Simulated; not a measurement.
# LaRbO2, RPBE: a self-consistent calculation at fixed positions

Program: an electronic-structure code (development build), plane waves with its own PAW datasets. The cell matches entry 1534328 of the Crystallography Open Database, at 0.992 times its volume per atom.

## Input

Lengths are in Å, energies in eV and positions fractional. Keys for the starting density, mixing and convergence are left out.

```yaml
crystal:
  lattice:
    - [3.72938, 0.0, 0.0]
    - [-1.86469, 3.229738, 0.0]
    - [0.0, -2.153156, 6.529826]
  atoms:
    - { symbol: La, position: [0.5, 0.0, 0.5] }
    - { symbol: Rb, position: [0.0, 0.0, 0.0] }
    - { symbol: O, position: [0.22, 0.44, 0.66] }
    - { symbol: O, position: [0.78, 0.56, 0.34] }
kpoints:
  mp_grid: { grid: [6, 6, 3], shift: [0.0, 0.0, 0.5] }
magnetization:
  spin_polarized: false
scf:
  occupations: { method: cold, width: 0.0792 }
  lower_state_search: "off"
hamiltonian:
  pseudopotentials: { kind: paw }
  xc: rpbe
basis:
  ecutwfc: 420
```

## Result

- Free energy: -10677.2416 eV per cell, -2669.3104 eV per atom (its zero depends on the PAW datasets)
- Energy extrapolated to zero smearing: -10677.2416 eV per cell
- Valence electrons: 32
- k-points at the start of the run: 34
- Spin: not polarised

Electrons near each atom are the smooth valence density's integral over a sphere (radii in Å: La 1.40, Rb 1.40, O 0.95). The spheres may overlap, only waves up to 11 Å⁻¹ are summed, and the values aren't ionic charges.

| Atom | Electrons |
|---|---|
| La 1 | 8.41 |
| Rb 2 | 7.49 |
| O 3 | 5.67 |
| O 4 | 5.67 |

Long-wave Fourier components of the smooth valence density, as its integral over the cell times exp(-iG·r), in electrons:

| h k l | d, Å | Re | Im |
|---|---|---|---|
| 0 0 1 | 6.530 | -7.59 | 0.00 |
| 0 0 2 | 3.265 | 5.08 | 0.00 |
| 0 1 -1 | 3.187 | 1.82 | 0.00 |
| 1 0 0 | 3.187 | 1.82 | 0.00 |
| 1 -1 0 | 3.187 | 1.82 | 0.00 |
| 0 1 0 | 3.067 | -0.17 | 0.00 |
| 1 0 -1 | 3.067 | -0.17 | 0.00 |
| 1 -1 1 | 3.067 | -0.17 | 0.00 |
| 0 1 -2 | 2.696 | 13.3 | 0.00 |
| 1 0 1 | 2.696 | 13.3 | 0.00 |
| 1 -1 -1 | 2.696 | 13.3 | 0.00 |
| 0 1 1 | 2.492 | 6.61 | 0.00 |
| 1 0 -2 | 2.492 | 6.61 | 0.00 |
| 1 -1 2 | 2.492 | 6.61 | 0.00 |

This state isn't known to be the ground state.
